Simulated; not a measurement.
# Lu6MoGa2, r2SCAN: a self-consistent calculation at fixed positions

Program: an electronic-structure code (development build), plane waves with its own PAW datasets. The cell is a known structure type with other elements put in, at an estimated volume. It was generated, and needn't be a real material.

## Input

Lengths are in Å, energies in eV and positions fractional. Keys for the starting density, mixing and convergence are left out.

```yaml
crystal:
  lattice:
    - [3.851797, 6.671507, 0.0]
    - [-3.851797, 6.671507, 0.0]
    - [0.0, 0.0, 4.13868]
  atoms:
    - { symbol: Lu, position: [0.2407, 0.7593, 0.0] }
    - { symbol: Lu, position: [0.7593, 0.0, 0.0] }
    - { symbol: Lu, position: [0.0, 0.2407, 0.0] }
    - { symbol: Mo, position: [0.0, 0.0, 0.5] }
    - { symbol: Lu, position: [0.6041, 0.3959, 0.5] }
    - { symbol: Lu, position: [0.3959, 0.0, 0.5] }
    - { symbol: Lu, position: [0.0, 0.6041, 0.5] }
    - { symbol: Ga, position: [0.3333, 0.3334, 0.0] }
    - { symbol: Ga, position: [0.6667, 0.6666, 0.0] }
kpoints:
  mp_grid: { grid: [3, 3, 4], shift: [0.0, 0.0, 0.0] }
magnetization:
  spin_polarized: false
scf:
  occupations: { method: fermi_dirac, width: 0.036 }
  lower_state_search: "off"
hamiltonian:
  pseudopotentials: { kind: paw }
  xc: r2scan
basis:
  ecutwfc: 500
```

## Result

- Free energy: -101012.5468 eV per cell, -11223.6163 eV per atom (its zero depends on the PAW datasets)
- Energy extrapolated to zero smearing: -101012.5231 eV per cell
- Valence electrons: 190
- k-points at the start of the run: 12
- Spin: not polarised

Electrons near each atom are the smooth valence density's integral over a sphere (radii in Å: Lu 1.40, Mo 1.40, Ga 1.40). The spheres may overlap, only waves up to 11 Å⁻¹ are summed, and the values aren't ionic charges.

| Atom | Electrons |
|---|---|
| Lu 1 | 23.03 |
| Lu 2 | 23.03 |
| Lu 3 | 23.03 |
| Mo 4 | 12.97 |
| Lu 5 | 22.80 |
| Lu 6 | 22.80 |
| Lu 7 | 22.80 |
| Ga 8 | 12.13 |
| Ga 9 | 12.13 |

Long-wave Fourier components of the smooth valence density, as its integral over the cell times exp(-iG·r), in electrons:

| h k l | d, Å | Re | Im |
|---|---|---|---|
| 0 1 0 | 6.671 | 12.5 | 0.00 |
| 1 0 0 | 6.671 | 12.5 | 0.00 |
| 1 1 0 | 6.671 | 12.5 | 0.00 |
| 0 0 1 | 4.139 | 11.3 | 0.00 |
| 1 2 0 | 3.852 | -12.5 | -5.87 |
| 1 -1 0 | 3.852 | -12.5 | -5.87 |
| 2 1 0 | 3.852 | -12.5 | 5.87 |
| 0 1 1 | 3.517 | 12.8 | 0.00 |
| 0 1 -1 | 3.517 | 12.8 | 0.00 |
| 1 0 1 | 3.517 | 12.9 | 0.00 |
| 1 0 -1 | 3.517 | 12.9 | 0.00 |
| 1 1 1 | 3.517 | 12.9 | 0.00 |
| 1 1 -1 | 3.517 | 12.9 | 0.00 |
| 0 2 0 | 3.336 | 8.57 | 0.00 |

This state isn't known to be the ground state.
